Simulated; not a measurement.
# F4V2, PBE +U with spin-orbit coupling: a self-consistent calculation at fixed positions

Program: an electronic-structure code (development build), plane waves with its own PAW datasets. The cell matches entry 1536149 of the Crystallography Open Database, at 0.976 times its volume per atom.

## Input

Lengths are in Å, energies in eV and positions fractional. Keys for the starting density, mixing and convergence are left out.

```yaml
crystal:
  lattice:
    - [4.764025, 0.0, 0.0]
    - [0.0, 4.764025, 0.0]
    - [0.0, 0.0, 3.208749]
  atoms:
    - { symbol: F, position: [0.305, 0.305, 0.0] }
    - { symbol: F, position: [0.195, 0.805, 0.5] }
    - { symbol: F, position: [0.695, 0.695, 0.0] }
    - { symbol: F, position: [0.805, 0.195, 0.5] }
    - { symbol: V, position: [0.0, 0.0, 0.0], spin: 2, spin_axis: [0.0, 0.0, 1.0] }
    - { symbol: V, position: [0.5, 0.5, 0.5], spin: -2, spin_axis: [0.0, 0.0, 1.0] }
kpoints:
  mp_grid: { grid: [4, 4, 6], shift: [0.0, 0.0, 0.0] }
magnetization:
  noncollinear: true
  spin_orbit: true
scf:
  occupations: { method: fermi_dirac, width: 0.0153 }
hamiltonian:
  pseudopotentials: { kind: paw_fr }
  xc: pbe
  hubbard:
    projectors: all-electron-ortho-atomic
    sites: [{ species: V, l: d, u_eff: 5.26 }]
basis:
  ecutwfc: 420
```

## Result

- Free energy: -9059.4064 eV per cell, -1509.9011 eV per atom (its zero depends on the PAW datasets)
- Energy extrapolated to zero smearing: -9059.4064 eV per cell
- Valence electrons: 54
- k-points at the start of the run: 24
- Spin: spinor wavefunctions
- Total spin moment of the cell: about (0.0, 0.0, 0.0) μB

Electrons near each atom are the smooth valence density's integral over a sphere (radii in Å: F 0.96, V 1.40). The spheres may overlap, only waves up to 11 Å⁻¹ are summed, and the values aren't ionic charges. The spin moments are the program's own, under a smooth weight round each atom that overlaps its neighbours', so an atom can show some of a neighbour's spin and they needn't add up to the total.

| Atom | Electrons | Spin moment (x, y, z), μB |
|---|---|---|
| F 1 | 6.78 | 0.00, 0.00, -0.09 |
| F 2 | 6.78 | 0.00, 0.00, 0.09 |
| F 3 | 6.78 | 0.00, 0.00, -0.09 |
| F 4 | 6.78 | 0.00, 0.00, 0.09 |
| V 5 | 12.29 | 0.00, 0.00, 2.45 |
| V 6 | 12.29 | 0.00, 0.00, -2.45 |

Eigenvalues of the Hubbard occupation matrices (spin and orbital together):

- V 5 3d: 0.02 0.03 0.03 0.09 0.09 0.10 0.10 0.99 1.00 1.00
- V 6 3d: 0.02 0.03 0.03 0.09 0.09 0.10 0.10 0.99 1.00 1.00

Long-wave Fourier components of the smooth valence density, as its integral over the cell times exp(-iG·r), in electrons:

| h k l | d, Å | Re | Im |
|---|---|---|---|
| 1 1 0 | 3.369 | 20.6 | 0.00 |
| 1 -1 0 | 3.369 | 20.6 | 0.00 |
| 0 1 1 | 2.661 | 8.44 | 0.00 |
| 0 1 -1 | 2.661 | 8.44 | 0.00 |
| 1 0 1 | 2.661 | 8.44 | 0.00 |
| 1 0 -1 | 2.661 | 8.44 | 0.00 |
| 0 2 0 | 2.382 | -0.49 | 0.00 |
| 2 0 0 | 2.382 | -0.49 | 0.00 |
| 1 1 1 | 2.323 | -16.4 | 0.00 |
| 1 1 -1 | 2.323 | -16.4 | 0.00 |
| 1 -1 1 | 2.323 | 16.4 | 0.00 |
| 1 -1 -1 | 2.323 | 16.4 | 0.00 |
| 1 2 0 | 2.131 | 10.3 | 0.00 |
| 1 -2 0 | 2.131 | -10.3 | 0.00 |

This state isn't known to be the ground state.
